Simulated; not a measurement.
# N8Be4Si4, PBE: a self-consistent calculation at fixed positions

Program: an electronic-structure code (development build), plane waves with its own PAW datasets. The cell is strained, with displaced atoms. It was generated, and needn't be a real material.

## Input

Lengths are in Å, energies in eV and positions fractional. Keys for the starting density, mixing and convergence are left out.

```yaml
crystal:
  lattice:
    - [4.854596, 0.00838, 0.051747]
    - [0.009676, 5.622882, 0.009837]
    - [0.048597, 0.008001, 4.662484]
  atoms:
    - { symbol: "N", position: [0.085181, 0.110723, 0.357649] }
    - { symbol: "N", position: [0.914243, 0.853064, 0.88655] }
    - { symbol: "N", position: [0.426161, 0.671496, 0.860758] }
    - { symbol: "N", position: [0.5921, 0.369915, 0.352689] }
    - { symbol: Be, position: [0.076379, 0.61419, 0.973724] }
    - { symbol: Be, position: [0.885837, 0.366456, 0.498441] }
    - { symbol: Be, position: [0.425667, 0.138516, 0.51379] }
    - { symbol: Be, position: [0.573396, 0.867045, 0.991741] }
    - { symbol: "N", position: [0.057326, 0.614299, 0.386661] }
    - { symbol: "N", position: [0.911147, 0.397001, 0.883554] }
    - { symbol: "N", position: [0.401976, 0.117044, 0.849407] }
    - { symbol: "N", position: [0.600924, 0.849702, 0.415587] }
    - { symbol: Si, position: [0.066924, 0.129896, 0.974166] }
    - { symbol: Si, position: [0.940915, 0.869822, 0.501369] }
    - { symbol: Si, position: [0.43339, 0.627169, 0.519736] }
    - { symbol: Si, position: [0.611429, 0.410226, 0.986614] }
kpoints:
  mp_grid: { grid: [4, 3, 4], shift: [0.5, 0.0, 0.5] }
magnetization:
  spin_polarized: false
scf:
  occupations: { method: fermi_dirac }
  lower_state_search: "off"
hamiltonian:
  pseudopotentials: { kind: paw }
  xc: pbe
basis:
  ecutwfc: 420
```

## Result

- Free energy: -5999.0446 eV per cell, -374.9403 eV per atom (its zero depends on the PAW datasets)
- Energy extrapolated to zero smearing: -5999.0446 eV per cell
- Valence electrons: 64
- k-points at the start of the run: 24
- Spin: not polarised

Electrons near each atom are the smooth valence density's integral over a sphere (radii in Å: N 1.02, Be 1.31, Si 1.40). The spheres may overlap, only waves up to 11 Å⁻¹ are summed, and the values aren't ionic charges.

| Atom | Electrons |
|---|---|
| N 1 | 5.29 |
| N 2 | 5.32 |
| N 3 | 5.48 |
| N 4 | 5.37 |
| Be 5 | 4.09 |
| Be 6 | 3.76 |
| Be 7 | 3.71 |
| Be 8 | 4.06 |
| N 9 | 5.27 |
| N 10 | 5.58 |
| N 11 | 5.23 |
| N 12 | 5.42 |
| Si 13 | 5.59 |
| Si 14 | 6.34 |
| Si 15 | 6.25 |
| Si 16 | 5.85 |

Long-wave Fourier components of the smooth valence density, as the integral over the cell of the density times exp(-iG·r), in electrons:

| h k l | d, Å | Re | Im |
|---|---|---|---|
| 0 1 0 | 5.623 | -0.57 | 2.76 |
| 1 0 0 | 4.854 | 0.85 | 1.98 |
| 0 0 1 | 4.662 | -0.71 | 1.76 |
| 1 1 0 | 3.680 | -0.13 | -2.96 |
| 1 -1 0 | 3.668 | 1.65 | -1.97 |
| 0 1 1 | 3.595 | -2.27 | -0.93 |
| 0 1 -1 | 3.583 | 1.64 | -2.69 |
| 1 0 1 | 3.398 | 2.00 | -1.91 |
| 1 0 -1 | 3.327 | -0.10 | 1.48 |
| 1 1 1 | 2.915 | 1.18 | -3.50 |
| 1 -1 1 | 2.902 | -1.33 | -2.72 |
| 1 -1 -1 | 2.864 | 0.03 | 0.63 |
| 1 1 -1 | 2.863 | -0.34 | 0.44 |
| 0 2 0 | 2.811 | -1.71 | 0.23 |

This state isn't known to be the ground state.
